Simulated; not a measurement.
# PrO6C3H3, PBE: a self-consistent calculation at fixed positions

Program: an electronic-structure code (development build), plane waves with its own PAW datasets. The cell is strained, with displaced atoms. It was generated, and needn't be a real material.

## Input

Lengths are in Å, energies in eV and positions fractional. Keys for the starting density, mixing and convergence are left out.

```yaml
crystal:
  lattice:
    - [5.272993, 2.864588, 1.413802]
    - [-5.334676, 3.0546, 1.226086]
    - [0.133713, -5.932519, 1.350052]
  atoms:
    - { symbol: Pr, position: [0.48282, 0.485707, 0.482283] }
    - { symbol: O, position: [0.364965, 0.366469, 0.769468] }
    - { symbol: O, position: [0.776124, 0.374604, 0.377523] }
    - { symbol: O, position: [0.367095, 0.774102, 0.368465] }
    - { symbol: O, position: [0.075373, 0.082419, 0.821211] }
    - { symbol: O, position: [0.813507, 0.069723, 0.069235] }
    - { symbol: O, position: [0.062736, 0.804112, 0.057628] }
    - { symbol: C, position: [0.098739, 0.096592, 0.637001] }
    - { symbol: C, position: [0.638545, 0.097096, 0.099659] }
    - { symbol: C, position: [0.107568, 0.641849, 0.104036] }
    - { symbol: H, position: [0.874106, 0.873865, 0.352868] }
    - { symbol: H, position: [0.342263, 0.861545, 0.861755] }
    - { symbol: H, position: [0.861982, 0.349955, 0.868761] }
kpoints:
  mp_grid: { grid: [5, 5, 5], shift: [0.0, 0.0, 0.0] }
magnetization:
  spin_polarized: false
scf:
  occupations: { method: fermi_dirac }
  lower_state_search: "off"
hamiltonian:
  pseudopotentials: { kind: paw }
  xc: pbe
basis:
  ecutwfc: 420
```

## Result

- Free energy: -11141.6479 eV per cell, -857.0498 eV per atom (its zero depends on the PAW datasets)
- Energy extrapolated to zero smearing: -11141.3896 eV per cell
- Valence electrons: 64
- k-points at the start of the run: 63
- Spin: not polarised

Electrons near each atom are the smooth valence density's integral over a sphere (radii in Å: Pr 1.40, O 0.95, C 1.06, H 0.66). The spheres may overlap, only waves up to 11 Å⁻¹ are summed, and the values aren't ionic charges.

| Atom | Electrons |
|---|---|
| Pr 1 | 10.35 |
| O 2 | 6.09 |
| O 3 | 6.03 |
| O 4 | 6.05 |
| O 5 | 6.08 |
| O 6 | 6.05 |
| O 7 | 5.96 |
| C 8 | 6.13 |
| C 9 | 5.85 |
| C 10 | 5.77 |
| H 11 | 0.96 |
| H 12 | 0.88 |
| H 13 | 0.92 |

Long-wave Fourier components of the smooth valence density, as its integral over the cell times exp(-iG·r), in electrons:

| h k l | d, Å | Re | Im |
|---|---|---|---|
| 1 -1 0 | 5.299 | 7.05 | 0.35 |
| 0 1 -1 | 5.253 | 7.02 | 0.00 |
| 1 0 -1 | 5.094 | 7.20 | -0.34 |
| 1 0 0 | 3.681 | 1.06 | -3.49 |
| 0 0 1 | 3.646 | 0.87 | -2.86 |
| 0 1 0 | 3.618 | 0.45 | -3.21 |
| 1 -2 1 | 3.084 | -8.15 | 1.93 |
| 1 -1 1 | 3.073 | -4.44 | 16.1 |
| 2 -1 -1 | 2.987 | -8.28 | -1.51 |
| 1 1 -2 | 2.962 | -7.55 | 1.30 |
| 1 1 -1 | 2.960 | -4.82 | 16.0 |
| 1 -1 -1 | 2.939 | -4.40 | -15.3 |
| 2 -1 0 | 2.650 | -2.43 | -11.6 |
| 2 -2 0 | 2.649 | 14.6 | 0.69 |

This state isn't known to be the ground state.
